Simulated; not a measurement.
# Tl4Be2, a composed functional: a self-consistent calculation at fixed positions

Program: an electronic-structure code (development build), plane waves with its own PAW datasets. The cell is a known structure type with other elements put in, then strained and with its atoms displaced. It was generated, and needn't be a real material.

## Input

Lengths are in Å, energies in eV and positions fractional. Keys for the starting density, mixing and convergence are left out.

```yaml
crystal:
  lattice:
    - [2.222578, 3.939175, 0.036715]
    - [-2.196735, 3.924255, -0.010002]
    - [0.075655, 0.024976, 7.4593]
  atoms:
    - { symbol: Tl, position: [0.306409, 0.388729, 0.511771] }
    - { symbol: Tl, position: [0.67514, 0.699597, 0.929352] }
    - { symbol: Tl, position: [0.366616, 0.375251, 0.12551] }
    - { symbol: Tl, position: [0.622295, 0.647099, 0.551314] }
    - { symbol: Be, position: [0.0454, 0.95377, 0.294703] }
    - { symbol: Be, position: [0.034993, 0.001758, 0.756387] }
kpoints:
  mp_grid: { grid: [5, 5, 3], shift: [0.0, 0.0, 0.0] }
magnetization:
  spin_polarized: false
scf:
  occupations: { method: tetrahedron }
  lower_state_search: "off"
hamiltonian:
  pseudopotentials: { kind: paw }
  xc: { exchange: { b88: 0.77, rpw86: 0.23 }, correlation: lda }
basis:
  ecutwfc: 420
```

## Result

- Free energy: -46552.1817 eV per cell, -7758.6970 eV per atom (its zero depends on the PAW datasets)
- Valence electrons: 56
- k-points at the start of the run: 38
- Spin: not polarised

Electrons near each atom are the smooth valence density's integral over a sphere (radii in Å: Tl 1.40, Be 1.31). The spheres may overlap, only waves up to 11 Å⁻¹ are summed, and the values aren't ionic charges.

| Atom | Electrons |
|---|---|
| Tl 1 | 11.78 |
| Tl 2 | 11.42 |
| Tl 3 | 11.43 |
| Tl 4 | 11.80 |
| Be 5 | 1.45 |
| Be 6 | 1.42 |

Long-wave Fourier components of the smooth valence density, as its integral over the cell times exp(-iG·r), in electrons:

| h k l | d, Å | Re | Im |
|---|---|---|---|
| 0 0 1 | 7.458 | -4.25 | 1.34 |
| 1 1 0 | 3.932 | -8.89 | 1.91 |
| 1 0 0 | 3.863 | -17.3 | -1.26 |
| 0 1 0 | 3.841 | -18.9 | 3.71 |
| 0 0 2 | 3.729 | 18.8 | -7.71 |
| 1 1 1 | 3.487 | 8.34 | -2.10 |
| 1 1 -1 | 3.468 | -12.1 | 3.17 |
| 1 0 1 | 3.460 | -7.43 | 4.72 |
| 0 1 -1 | 3.436 | 12.8 | 0.85 |
| 1 0 -1 | 3.401 | 9.37 | 4.18 |
| 0 1 1 | 3.395 | -4.30 | 2.87 |
| 1 1 2 | 2.715 | 0.67 | -3.99 |
| 1 0 2 | 2.712 | -15.1 | 6.50 |
| 1 1 -2 | 2.697 | -12.7 | 0.20 |

This state isn't known to be the ground state.
